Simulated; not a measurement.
# Ti2As2Te2, a composed functional: a self-consistent calculation at fixed positions

Program: an electronic-structure code (development build), plane waves with its own PAW datasets. The cell is strained, with displaced atoms. It was generated, and needn't be a real material.

## Input

Lengths are in Å, energies in eV and positions fractional. Keys for the starting density, mixing and convergence are left out.

```yaml
crystal:
  lattice:
    - [0.051118, 5.176901, 0.01343]
    - [3.498395, 0.034796, 0.14365]
    - [1.517568, 2.589481, -6.66569]
  atoms:
    - { symbol: Ti, position: [0.137967, 0.638945, 0.752358] }
    - { symbol: Ti, position: [0.879176, 0.362837, 0.242895] }
    - { symbol: As, position: [0.234852, 0.991997, 0.015034] }
    - { symbol: As, position: [0.730017, 0.99566, 0.004211] }
    - { symbol: Te, position: [0.301534, 0.295673, 0.413336] }
    - { symbol: Te, position: [0.709093, 0.708878, 0.580504] }
kpoints:
  mp_grid: { grid: [2, 3, 2], shift: [0, 0, 0] }
magnetization:
  spin_polarized: false
scf:
  occupations: { method: fermi_dirac }
hamiltonian:
  pseudopotentials: { kind: paw }
  xc:
    exchange: pbe
    correlation: pbe
    exx: { coeff: 0.23, omega: 0.176 }
basis:
  ecutwfc: 420
```

## Result

The hybrid ran on the mesh above. Its free energy and density were then corrected to a 4×5×3 mesh, by adding the change that a PBE run showed between the two meshes.

- Free energy: -28684.3893 eV per cell, -4780.7315 eV per atom (its zero depends on the PAW datasets)
- Valence electrons: 86
- k-points at the start of the run: 8
- Spin: not polarised

Electrons near each atom are the smooth valence density's integral over a sphere (radii in Å: Ti 1.40, As 1.40, Te 1.40). The spheres may overlap, only waves up to 11 Å⁻¹ are summed, and the values aren't ionic charges.

| Atom | Electrons |
|---|---|
| Ti 1 | 10.78 |
| Ti 2 | 10.90 |
| As 3 | 14.20 |
| As 4 | 14.11 |
| Te 5 | 14.20 |
| Te 6 | 14.20 |

Long-wave Fourier components of the smooth valence density, as its integral over the cell times exp(-iG·r), in electrons:

| h k l | d, Å | Re | Im |
|---|---|---|---|
| 0 0 1 | 6.728 | 3.44 | -2.12 |
| 1 0 0 | 4.837 | 5.55 | -0.49 |
| 1 0 1 | 4.825 | 7.19 | -0.54 |
| 0 1 0 | 3.445 | 5.79 | 0.97 |
| 1 0 -1 | 3.396 | 4.34 | 0.08 |
| 1 0 2 | 3.383 | 2.32 | 0.30 |
| 0 0 2 | 3.364 | 15.9 | -2.68 |
| 0 1 1 | 3.315 | 4.03 | -0.58 |
| 1 1 1 | 2.920 | 3.63 | 0.04 |
| 1 -1 0 | 2.868 | 3.67 | 0.30 |
| 0 1 -1 | 2.866 | 42.6 | 1.24 |
| 1 1 0 | 2.748 | -13.1 | 0.58 |
| 1 -1 1 | 2.700 | -15.6 | -0.03 |
| 0 1 2 | 2.655 | 37.6 | -0.99 |

This state isn't known to be the ground state.
